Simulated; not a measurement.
# Si4Ta4Cd4, a composed functional: a self-consistent calculation at fixed positions

Program: an electronic-structure code (development build), plane waves with its own PAW datasets. The cell is a known structure type with other elements put in, then strained and with its atoms displaced. It was generated, and needn't be a real material.

## Input

Lengths are in Å, energies in eV and positions fractional. Keys for the starting density, mixing and convergence are left out.

```yaml
crystal:
  lattice:
    - [6.864823, 0.017001, 0.007623]
    - [0.010089, 4.076972, -0.01601]
    - [0.008683, -0.030727, 7.779173]
  atoms:
    - { symbol: Si, position: [0.713869, 0.332338, 0.369087] }
    - { symbol: Si, position: [0.767682, 0.718886, 0.866348] }
    - { symbol: Si, position: [0.249174, 0.261395, 0.149387] }
    - { symbol: Si, position: [0.265947, 0.74206, 0.610716] }
    - { symbol: Ta, position: [0.986171, 0.283494, 0.687529] }
    - { symbol: Ta, position: [0.50078, 0.760645, 0.167037] }
    - { symbol: Ta, position: [0.460426, 0.249778, 0.83778] }
    - { symbol: Ta, position: [0.018169, 0.754697, 0.332939] }
    - { symbol: Cd, position: [0.342276, 0.256535, 0.406625] }
    - { symbol: Cd, position: [0.142049, 0.780657, 0.936765] }
    - { symbol: Cd, position: [0.864726, 0.226425, 0.042908] }
    - { symbol: Cd, position: [0.638601, 0.760765, 0.566027] }
kpoints:
  mp_grid: { grid: [3, 5, 3], shift: [0.0, 0.0, 0.0] }
magnetization:
  spin_polarized: false
scf:
  occupations: { method: fermi_dirac }
  lower_state_search: "off"
hamiltonian:
  pseudopotentials: { kind: paw }
  xc:
    exchange: { pbe: { weight: 1.0, kappa: 0.646, mu: 0.1971 } }
    correlation: pbe
basis:
  ecutwfc: 420
```

## Result

- Free energy: -75033.2637 eV per cell, -6252.7720 eV per atom (its zero depends on the PAW datasets)
- Energy extrapolated to zero smearing: -75033.1262 eV per cell
- Valence electrons: 148
- k-points at the start of the run: 23
- Spin: not polarised

Electrons near each atom are the smooth valence density's integral over a sphere (radii in Å: Si 1.40, Ta 1.40, Cd 1.40). The spheres may overlap, only waves up to 11 Å⁻¹ are summed, and the values aren't ionic charges.

| Atom | Electrons |
|---|---|
| Si 1 | 3.47 |
| Si 2 | 3.54 |
| Si 3 | 3.96 |
| Si 4 | 3.47 |
| Ta 5 | 10.96 |
| Ta 6 | 11.03 |
| Ta 7 | 10.90 |
| Ta 8 | 10.94 |
| Cd 9 | 19.32 |
| Cd 10 | 19.07 |
| Cd 11 | 19.04 |
| Cd 12 | 19.09 |

Long-wave Fourier components of the smooth valence density, as its integral over the cell times exp(-iG·r), in electrons:

| h k l | d, Å | Re | Im |
|---|---|---|---|
| 0 0 1 | 7.779 | 3.62 | -0.59 |
| 1 0 0 | 6.865 | 1.34 | -4.94 |
| 1 0 1 | 5.153 | 15.9 | 2.86 |
| 1 0 -1 | 5.141 | 25.5 | -3.98 |
| 0 1 0 | 4.077 | 3.11 | 0.28 |
| 0 0 2 | 3.889 | 21.9 | 7.63 |
| 0 1 -1 | 3.623 | 6.60 | -2.87 |
| 0 1 1 | 3.599 | 4.40 | -3.86 |
| 1 1 0 | 3.513 | -0.86 | -2.12 |
| 1 -1 0 | 3.498 | 3.06 | 1.37 |
| 2 0 0 | 3.432 | 9.77 | 2.28 |
| 1 0 2 | 3.387 | 33.4 | 7.28 |
| 1 0 -2 | 3.381 | -27.0 | 2.63 |
| 1 1 -1 | 3.208 | 34.1 | -1.60 |

This state isn't known to be the ground state.
